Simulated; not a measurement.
# Pd2SnLu, a composed functional: a self-consistent calculation at fixed positions

Program: an electronic-structure code (development build), plane waves with its own PAW datasets. The cell is a known structure type with other elements put in, then strained and with its atoms displaced. It was generated, and needn't be a real material.

## Input

Lengths are in Å, energies in eV and positions fractional. Keys for the starting density, mixing and convergence are left out.

```yaml
crystal:
  lattice:
    - [-0.024543, 3.355667, 3.459315]
    - [3.330566, 0.000824, 3.433948]
    - [3.336069, 3.335802, -0.004678]
  atoms:
    - { symbol: Pd, position: [0.256159, 0.251068, 0.226747] }
    - { symbol: Pd, position: [0.738747, 0.812473, 0.720401] }
    - { symbol: Sn, position: [0.483908, 0.480291, 0.547234] }
    - { symbol: Lu, position: [0.035625, 0.04635, 0.987657] }
kpoints:
  mp_grid: { grid: [3, 3, 3], shift: [0, 0, 0] }
magnetization:
  spin_polarized: false
scf:
  occupations: { method: fermi_dirac }
hamiltonian:
  pseudopotentials: { kind: paw }
  xc:
    exchange: pbe
    correlation: pbe
    exx: { coeff: 0.131, omega: 0.178 }
basis:
  ecutwfc: 420
```

## Result

The hybrid ran on the mesh above. Its free energy and density were then corrected to a 5×5×5 mesh, by adding the change that a PBE run showed between the two meshes.

- Free energy: -34710.0609 eV per cell, -8677.5152 eV per atom (its zero depends on the PAW datasets)
- Valence electrons: 75
- k-points at the start of the run: 14
- Spin: not polarised

Electrons near each atom are the smooth valence density's integral over a sphere (radii in Å: Pd 1.40, Sn 1.40, Lu 1.40). The spheres may overlap, only waves up to 11 Å⁻¹ are summed, and the values aren't ionic charges.

| Atom | Electrons |
|---|---|
| Pd 1 | 17.40 |
| Pd 2 | 17.38 |
| Sn 3 | 12.34 |
| Lu 4 | 22.95 |

Long-wave Fourier components of the smooth valence density, as its integral over the cell times exp(-iG·r), in electrons:

| h k l | d, Å | Re | Im |
|---|---|---|---|
| 1 0 0 | 3.928 | 7.69 | -5.39 |
| 0 0 1 | 3.898 | 9.48 | 4.30 |
| 1 1 1 | 3.890 | 4.54 | -7.52 |
| 0 1 0 | 3.890 | 14.1 | -7.88 |
| 1 1 0 | 3.449 | -0.20 | -2.41 |
| 0 1 1 | 3.345 | 1.64 | -4.58 |
| 1 0 1 | 3.345 | 1.92 | -9.02 |
| 1 0 -1 | 2.412 | 38.8 | -4.71 |
| 2 1 1 | 2.409 | 37.0 | -8.88 |
| 0 1 -1 | 2.394 | 36.8 | -9.28 |
| 1 2 1 | 2.391 | 34.8 | -13.3 |
| 1 -1 0 | 2.372 | 38.6 | 4.72 |
| 1 1 2 | 2.359 | 37.7 | -4.66 |
| 2 1 0 | 2.078 | 3.13 | -10.3 |

This state isn't known to be the ground state.
